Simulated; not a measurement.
# Br2O2Sc2, a composed functional: a self-consistent calculation at fixed positions

Program: an electronic-structure code (development build), plane waves with its own PAW datasets. The cell is disordered. It was generated, and needn't be a real material.

## Input

Lengths are in Å, energies in eV and positions fractional. Keys for the starting density, mixing and convergence are left out.

```yaml
crystal:
  lattice:
    - [5.11594, -0.006457, -0.34482]
    - [0.987012, 4.967001, 0.098162]
    - [-0.080332, 1.065, 5.278768]
  atoms:
    - { symbol: Br, position: [0.508642, 0.327218, 0.558748] }
    - { symbol: Br, position: [0.818519, 0.495902, 0.90392] }
    - { symbol: O, position: [0.112207, 0.182622, 0.248968] }
    - { symbol: O, position: [0.201838, 0.559838, 0.187974] }
    - { symbol: Sc, position: [0.611923, 0.877454, 0.252283] }
    - { symbol: Sc, position: [0.112068, 0.970771, 0.756009] }
kpoints:
  mp_grid: { grid: [4, 4, 4], shift: [0.5, 0.0, 0.0] }
magnetization:
  spin_polarized: false
scf:
  occupations: { method: fermi_dirac }
  lower_state_search: "off"
hamiltonian:
  pseudopotentials: { kind: paw }
  xc: { exchange: { rpbe: 0.45, pbe: 0.55 }, correlation: pbe }
basis:
  ecutwfc: 420
```

## Result

- Free energy: -10980.2566 eV per cell, -1830.0428 eV per atom (its zero depends on the PAW datasets)
- Energy extrapolated to zero smearing: -10980.1545 eV per cell
- Valence electrons: 48
- k-points at the start of the run: 32
- Spin: not polarised

Electrons near each atom are the smooth valence density's integral over a sphere (radii in Å: Br 1.40, O 0.95, Sc 1.40). The spheres may overlap, only waves up to 11 Å⁻¹ are summed, and the values aren't ionic charges.

| Atom | Electrons |
|---|---|
| Br 1 | 6.06 |
| Br 2 | 6.05 |
| O 3 | 5.36 |
| O 4 | 5.35 |
| Sc 5 | 9.13 |
| Sc 6 | 9.14 |

Long-wave Fourier components of the smooth valence density, as the integral over the cell of the density times exp(-iG·r), in electrons:

| h k l | d, Å | Re | Im |
|---|---|---|---|
| 0 0 1 | 5.223 | 1.81 | -5.86 |
| 1 0 0 | 4.992 | 2.86 | -3.97 |
| 0 1 0 | 4.837 | 4.23 | -0.06 |
| 0 1 1 | 4.044 | -0.88 | 5.35 |
| 1 1 0 | 3.919 | -1.45 | -4.32 |
| 1 0 -1 | 3.861 | 6.49 | -4.87 |
| 1 0 1 | 3.400 | 4.65 | 5.29 |
| 1 1 1 | 3.275 | 1.15 | 9.58 |
| 0 1 -1 | 3.200 | -4.61 | 1.92 |
| 1 -1 0 | 3.152 | 4.69 | 1.25 |
| 1 -1 -1 | 3.024 | -21.6 | -1.57 |
| 1 1 -1 | 3.011 | -4.85 | -15.3 |
| 0 0 2 | 2.612 | -15.5 | -1.63 |
| 0 1 2 | 2.558 | -9.98 | -1.73 |

This state isn't known to be the ground state.
